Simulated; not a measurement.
# Co2C2O6F6Mo2, PBE: a self-consistent calculation at fixed positions

Program: an electronic-structure code (development build), plane waves with its own PAW datasets. The cell is a stack of two films. It was generated, and needn't be a real material.

## Input

Lengths are in Å, energies in eV and positions fractional. Keys for the starting density, mixing and convergence are left out.

```yaml
crystal:
  lattice:
    - [5.685808, 0.010572, -0.007563]
    - [0.009206, 4.939389, 0.006342]
    - [-0.010941, 0.010536, 8.192814]
  atoms:
    - { symbol: Co, position: [0.552882, 0.498583, 0.260948] }
    - { symbol: Co, position: [0.050629, 0.988956, 0.255673] }
    - { symbol: C, position: [0.467479, 0.993718, 0.069339] }
    - { symbol: C, position: [0.980291, 0.483512, 0.057016] }
    - { symbol: O, position: [0.240912, 0.338923, 0.34734] }
    - { symbol: O, position: [0.48693, 0.257266, 0.064727] }
    - { symbol: O, position: [0.399335, 0.840898, 0.169667] }
    - { symbol: O, position: [0.874151, 0.625113, 0.168302] }
    - { symbol: O, position: [0.985943, 0.210414, 0.066611] }
    - { symbol: O, position: [0.7336, 0.147844, 0.360095] }
    - { symbol: F, position: [0.484978, 0.220482, 0.754905] }
    - { symbol: F, position: [0.619294, 0.742397, 0.56883] }
    - { symbol: F, position: [0.305561, 0.759321, 0.946255] }
    - { symbol: F, position: [0.979497, 0.449798, 0.758947] }
    - { symbol: F, position: [0.808167, 0.906116, 0.934531] }
    - { symbol: F, position: [0.124359, 0.856902, 0.567922] }
    - { symbol: Mo, position: [0.931272, 0.569176, 0.517874] }
    - { symbol: Mo, position: [0.439908, 0.070539, 0.522187] }
kpoints:
  mp_grid: { grid: [3, 4, 3], shift: [0.5, 0.5, 0.5] }
magnetization:
  spin_polarized: false
scf:
  occupations: { method: fermi_dirac }
  lower_state_search: "off"
hamiltonian:
  pseudopotentials: { kind: paw }
  xc: pbe
basis:
  ecutwfc: 420
```

## Result

- Free energy: -28900.5010 eV per cell, -1605.5834 eV per atom (its zero depends on the PAW datasets)
- Energy extrapolated to zero smearing: -28900.1874 eV per cell
- Valence electrons: 148
- k-points at the start of the run: 18
- Spin: not polarised

Electrons near each atom are the smooth valence density's integral over a sphere (radii in Å: Co 1.39, C 1.06, O 0.95, F 0.96, Mo 1.40). The spheres may overlap, only waves up to 11 Å⁻¹ are summed, and the values aren't ionic charges.

| Atom | Electrons |
|---|---|
| Co 1 | 16.53 |
| Co 2 | 16.42 |
| C 3 | 5.31 |
| C 4 | 4.60 |
| O 5 | 5.51 |
| O 6 | 5.81 |
| O 7 | 6.09 |
| O 8 | 5.86 |
| O 9 | 5.74 |
| O 10 | 5.49 |
| F 11 | 6.57 |
| F 12 | 6.75 |
| F 13 | 6.59 |
| F 14 | 6.57 |
| F 15 | 6.53 |
| F 16 | 6.77 |
| Mo 17 | 12.59 |
| Mo 18 | 12.46 |

Long-wave Fourier components of the smooth valence density, as its integral over the cell times exp(-iG·r), in electrons:

| h k l | d, Å | Re | Im |
|---|---|---|---|
| 0 0 1 | 8.193 | -9.64 | -31.3 |
| 1 0 0 | 5.686 | -0.96 | 1.30 |
| 0 1 0 | 4.939 | 4.91 | 2.47 |
| 1 0 -1 | 4.677 | 1.19 | -1.41 |
| 1 0 1 | 4.665 | 0.78 | -0.39 |
| 0 1 1 | 4.235 | -0.90 | -2.40 |
| 0 1 -1 | 4.225 | 5.20 | -0.65 |
| 0 0 2 | 4.096 | -2.15 | -11.1 |
| 1 1 0 | 3.736 | -1.36 | -4.17 |
| 1 -1 0 | 3.722 | 1.75 | -22.9 |
| 1 1 1 | 3.399 | 1.67 | -26.4 |
| 1 1 -1 | 3.399 | 22.9 | 26.2 |
| 1 -1 -1 | 3.393 | 3.92 | 39.7 |
| 1 -1 1 | 3.384 | -2.25 | -11.6 |

This state isn't known to be the ground state.
